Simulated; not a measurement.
# Si2AgCuSr, PBE: a self-consistent calculation at fixed positions

Program: an electronic-structure code (development build), plane waves with its own PAW datasets. The cell is a crystal's, with a point defect. It was generated, and needn't be a real material.

## Input

Lengths are in Å, energies in eV and positions fractional. Keys for the starting density, mixing and convergence are left out.

```yaml
crystal:
  lattice:
    - [-0.003366, 4.465157, -0.035665]
    - [4.306196, -0.003366, -0.03367]
    - [2.191696, 2.273563, -4.931241]
  atoms:
    - { symbol: Si, position: [0.400016, 0.402545, 0.237002] }
    - { symbol: Si, position: [0.624876, 0.608751, 0.78243] }
    - { symbol: Ag, position: [0.738476, 0.270121, 0.519016] }
    - { symbol: Cu, position: [0.272609, 0.76106, 0.485133] }
    - { symbol: Sr, position: [0.031524, 0.985471, 0.992653] }
kpoints:
  mp_grid: { grid: [5, 5, 4], shift: [0.5, 0.5, 0.5] }
magnetization:
  spin_polarized: false
scf:
  occupations: { method: gaussian, width: 0.0775 }
  lower_state_search: "off"
hamiltonian:
  pseudopotentials: { kind: paw }
  xc: pbe
basis:
  ecutwfc: 420
```

## Result

- Free energy: -19032.7624 eV per cell, -3806.5525 eV per atom (its zero depends on the PAW datasets)
- Energy extrapolated to zero smearing: -19032.7599 eV per cell
- Valence electrons: 56
- k-points at the start of the run: 50
- Spin: not polarised

Electrons near each atom are the smooth valence density's integral over a sphere (radii in Å: Si 1.40, Ag 1.40, Cu 1.40, Sr 1.40). The spheres may overlap, only waves up to 11 Å⁻¹ are summed, and the values aren't ionic charges.

| Atom | Electrons |
|---|---|
| Si 1 | 3.52 |
| Si 2 | 3.52 |
| Ag 3 | 18.28 |
| Cu 4 | 18.51 |
| Sr 5 | 8.13 |

Long-wave Fourier components of the smooth valence density, as its integral over the cell times exp(-iG·r), in electrons:

| h k l | d, Å | Re | Im |
|---|---|---|---|
| 0 0 1 | 4.896 | -25.0 | 0.61 |
| 1 0 1 | 4.088 | 3.21 | 0.74 |
| 1 0 0 | 4.037 | -0.38 | -2.15 |
| 0 1 1 | 3.965 | 7.30 | -0.64 |
| 0 1 0 | 3.918 | 2.22 | 2.10 |
| 1 -1 0 | 3.102 | -20.4 | -2.96 |
| 1 1 1 | 3.097 | -20.3 | 3.26 |
| 1 0 2 | 2.656 | 7.14 | -2.97 |
| 1 1 2 | 2.645 | 28.6 | -3.71 |
| 0 1 2 | 2.621 | -1.14 | 3.55 |
| 1 -1 1 | 2.620 | 28.9 | 0.24 |
| 1 -1 -1 | 2.620 | 27.9 | 0.03 |
| 1 0 -1 | 2.614 | 9.70 | 1.21 |
| 1 1 0 | 2.590 | 28.4 | -3.88 |

This state isn't known to be the ground state.
